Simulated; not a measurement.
# Sb3CuHf2, r2SCAN0: a self-consistent calculation at fixed positions

Program: an electronic-structure code (development build), plane waves with its own PAW datasets. The cell is strained, with displaced atoms. It was generated, and needn't be a real material.

## Input

Lengths are in Å, energies in eV and positions fractional. Keys for the starting density, mixing and convergence are left out.

```yaml
crystal:
  lattice:
    - [3.996208, -0.008583, -0.008087]
    - [-0.008583, 4.001459, -0.000212]
    - [-0.017724, -0.000464, 8.764832]
  atoms:
    - { symbol: Sb, position: [0.486235, 0.529957, 0.002144] }
    - { symbol: Cu, position: [0.984419, 0.975297, 0.985475], spin: 1.0 }
    - { symbol: Hf, position: [0.038541, 0.541412, 0.729826] }
    - { symbol: Hf, position: [0.533378, 0.943089, 0.264137] }
    - { symbol: Sb, position: [0.029168, 0.518299, 0.394225] }
    - { symbol: Sb, position: [0.477673, 0.969538, 0.638183] }
kpoints:
  mp_grid: { grid: [3, 3, 1], shift: [0, 0, 0] }
magnetization:
  spin_polarized: true
scf:
  occupations: { method: fermi_dirac }
hamiltonian:
  pseudopotentials: { kind: paw }
  xc: r2scan0
basis:
  ecutwfc: 500
```

## Result

The hybrid ran on the mesh above. Its free energy and density were then corrected to a 5×5×2 mesh, by adding the change that an r2SCAN run showed between the two meshes.

- Free energy: -57585.0366 eV per cell, -9597.5061 eV per atom (its zero depends on the PAW datasets)
- Valence electrons: 116
- k-points at the start of the run: 5
- Spin: collinear
- Total spin moment of the cell: about 0.7 μB

Electrons near each atom are the smooth valence density's integral over a sphere (radii in Å: Sb 1.40, Cu 1.40, Hf 1.40). The spheres may overlap, only waves up to 11 Å⁻¹ are summed, and the values aren't ionic charges. The spin moments are the program's own, from other spheres that don't overlap.

| Atom | Electrons | Spin moment, μB |
|---|---|---|
| Sb 1 | 13.24 | 0.07 |
| Cu 2 | 18.44 | 0.10 |
| Hf 3 | 23.92 | 0.09 |
| Hf 4 | 23.74 | 0.05 |
| Sb 5 | 13.24 | -0.01 |
| Sb 6 | 13.33 | 0.00 |

Long-wave Fourier components of the smooth valence density, as its integral over the cell times exp(-iG·r), in electrons:

| h k l | d, Å | Re | Im |
|---|---|---|---|
| 0 0 1 | 8.765 | 6.93 | 3.44 |
| 0 0 2 | 4.382 | -12.4 | 0.98 |
| 0 1 0 | 4.001 | 4.50 | 20.3 |
| 1 0 0 | 3.996 | 5.12 | -3.54 |
| 1 0 -1 | 3.642 | -5.15 | -21.7 |
| 0 1 -1 | 3.640 | 6.87 | 21.9 |
| 0 1 1 | 3.640 | 8.56 | -20.0 |
| 1 0 1 | 3.631 | 11.7 | 28.3 |
| 1 0 -2 | 2.959 | 11.0 | -11.7 |
| 0 1 -2 | 2.955 | 1.91 | 0.72 |
| 0 1 2 | 2.955 | 2.63 | -13.5 |
| 1 0 2 | 2.947 | 7.76 | 13.7 |
| 0 0 3 | 2.922 | 44.5 | 0.69 |
| 1 -1 0 | 2.834 | -25.1 | 11.1 |

This state isn't known to be the ground state.
